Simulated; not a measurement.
# Li4B2Rb6, r2SCAN: a self-consistent calculation at fixed positions

Program: an electronic-structure code (development build), plane waves with its own PAW datasets. The cell is a known structure type with other elements put in, at an estimated volume. It was generated, and needn't be a real material.

## Input

Lengths are in Å, energies in eV and positions fractional. Keys for the starting density, mixing and convergence are left out.

```yaml
crystal:
  lattice:
    - [4.774426, 4.613634, 0.0]
    - [4.774426, -4.613634, 0.0]
    - [3.390898, 0.0, -8.798234]
  atoms:
    - { symbol: Li, position: [0.0956, 0.6534, 0.6431] }
    - { symbol: Li, position: [0.3466, 0.9044, 0.8569] }
    - { symbol: Li, position: [0.9044, 0.3466, 0.3569] }
    - { symbol: Li, position: [0.6534, 0.0956, 0.1431] }
    - { symbol: B, position: [0.22, 0.78, 0.75] }
    - { symbol: B, position: [0.78, 0.22, 0.25] }
    - { symbol: Rb, position: [0.1523, 0.8477, 0.25] }
    - { symbol: Rb, position: [0.8477, 0.1523, 0.75] }
    - { symbol: Rb, position: [0.346, 0.2414, 0.5181] }
    - { symbol: Rb, position: [0.7586, 0.654, 0.9819] }
    - { symbol: Rb, position: [0.654, 0.7586, 0.4819] }
    - { symbol: Rb, position: [0.2414, 0.346, 0.0181] }
kpoints:
  mp_grid: { grid: [3, 3, 2], shift: [0.5, 0.5, 0.5] }
magnetization:
  spin_polarized: false
scf:
  occupations: { method: fermi_dirac }
  lower_state_search: "off"
hamiltonian:
  pseudopotentials: { kind: paw }
  xc: r2scan
basis:
  ecutwfc: 500
```

## Result

- Free energy: -20791.2373 eV per cell, -1732.6031 eV per atom (its zero depends on the PAW datasets)
- Energy extrapolated to zero smearing: -20791.0585 eV per cell
- Valence electrons: 72
- k-points at the start of the run: 6
- Spin: not polarised

Electrons near each atom are the smooth valence density's integral over a sphere (radii in Å: Li 1.40, B 1.15, Rb 1.40). The spheres may overlap, only waves up to 11 Å⁻¹ are summed, and the values aren't ionic charges.

| Atom | Electrons |
|---|---|
| Li 1 | 2.96 |
| Li 2 | 2.96 |
| Li 3 | 2.96 |
| Li 4 | 2.96 |
| B 5 | 2.41 |
| B 6 | 2.41 |
| Rb 7 | 7.48 |
| Rb 8 | 7.48 |
| Rb 9 | 7.49 |
| Rb 10 | 7.49 |
| Rb 11 | 7.49 |
| Rb 12 | 7.49 |

Long-wave Fourier components of the smooth valence density, as its integral over the cell times exp(-iG·r), in electrons:

| h k l | d, Å | Re | Im |
|---|---|---|---|
| 0 1 0 | 6.410 | 3.31 | 0.00 |
| 1 0 0 | 6.410 | 3.31 | 0.00 |
| 0 1 1 | 5.967 | -3.56 | 0.00 |
| 1 0 1 | 5.967 | 3.56 | 0.00 |
| 0 1 -1 | 4.641 | -4.10 | 0.00 |
| 1 0 -1 | 4.641 | 4.10 | 0.00 |
| 1 -1 0 | 4.614 | 2.40 | 0.00 |
| 1 1 0 | 4.455 | -3.86 | 0.00 |
| 0 0 2 | 4.399 | 4.74 | 0.00 |
| 1 0 2 | 4.164 | -17.0 | 0.00 |
| 0 1 2 | 4.164 | -17.0 | 0.00 |
| 1 -1 1 | 4.086 | -5.17 | 0.00 |
| 1 -1 -1 | 4.086 | 5.17 | 0.00 |
| 1 1 2 | 3.912 | -22.6 | 0.00 |

This state isn't known to be the ground state.
